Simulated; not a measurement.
# ZnO2Al2, PBE: a self-consistent calculation at fixed positions

Program: an electronic-structure code (development build), plane waves with its own PAW datasets. The cell is a known structure type with other elements put in, at an estimated volume. It was generated, and needn't be a real material.

## Input

Lengths are in Å, energies in eV and positions fractional. Keys for the starting density, mixing and convergence are left out.

```yaml
crystal:
  lattice:
    - [0.0, 2.831814, 0.0]
    - [2.452445, -1.415907, 0.0]
    - [-0.817475, 1.415907, -7.801649]
  atoms:
    - { symbol: Zn, position: [0.0, 0.0, 0.0] }
    - { symbol: O, position: [0.3894, 0.6521, 0.8733] }
    - { symbol: O, position: [0.6106, 0.3479, 0.1267] }
    - { symbol: Al, position: [0.7911, 0.22333, 0.64113] }
    - { symbol: Al, position: [0.2089, 0.77667, 0.35887] }
kpoints:
  mp_grid: { grid: [7, 7, 3], shift: [0.0, 0.0, 0.0] }
magnetization:
  spin_polarized: false
scf:
  occupations: { method: gaussian, width: 0.1886 }
  lower_state_search: "off"
hamiltonian:
  pseudopotentials: { kind: paw }
  xc: pbe
basis:
  ecutwfc: 420
```

## Result

- Free energy: -5526.8603 eV per cell, -1105.3721 eV per atom (its zero depends on the PAW datasets)
- Energy extrapolated to zero smearing: -5526.8423 eV per cell
- Valence electrons: 30
- k-points at the start of the run: 74
- Spin: not polarised

Electrons near each atom are the smooth valence density's integral over a sphere (radii in Å: Zn 1.40, O 0.95, Al 1.40). The spheres may overlap, only waves up to 11 Å⁻¹ are summed, and the values aren't ionic charges.

| Atom | Electrons |
|---|---|
| Zn 1 | 13.04 |
| O 2 | 5.77 |
| O 3 | 5.77 |
| Al 4 | 2.09 |
| Al 5 | 2.09 |

Long-wave Fourier components of the smooth valence density, as its integral over the cell times exp(-iG·r), in electrons:

| h k l | d, Å | Re | Im |
|---|---|---|---|
| 0 0 1 | 7.802 | 16.3 | 0.00 |
| 0 0 2 | 3.901 | 9.04 | 0.00 |
| 0 0 3 | 2.600 | 2.03 | 0.00 |
| 0 1 0 | 2.439 | 3.13 | 0.00 |
| 1 0 0 | 2.439 | 1.67 | 0.00 |
| 1 -1 1 | 2.439 | 1.67 | 0.00 |
| 0 1 -1 | 2.400 | 8.72 | 0.00 |
| 1 0 1 | 2.400 | 6.77 | 0.00 |
| 1 -1 0 | 2.400 | 6.77 | 0.00 |
| 0 1 1 | 2.262 | -0.03 | 0.00 |
| 1 0 -1 | 2.262 | -0.09 | 0.00 |
| 1 -1 2 | 2.262 | -0.09 | 0.00 |
| 0 1 -2 | 2.172 | 12.3 | 0.00 |
| 1 0 2 | 2.172 | 11.2 | 0.00 |

This state isn't known to be the ground state.
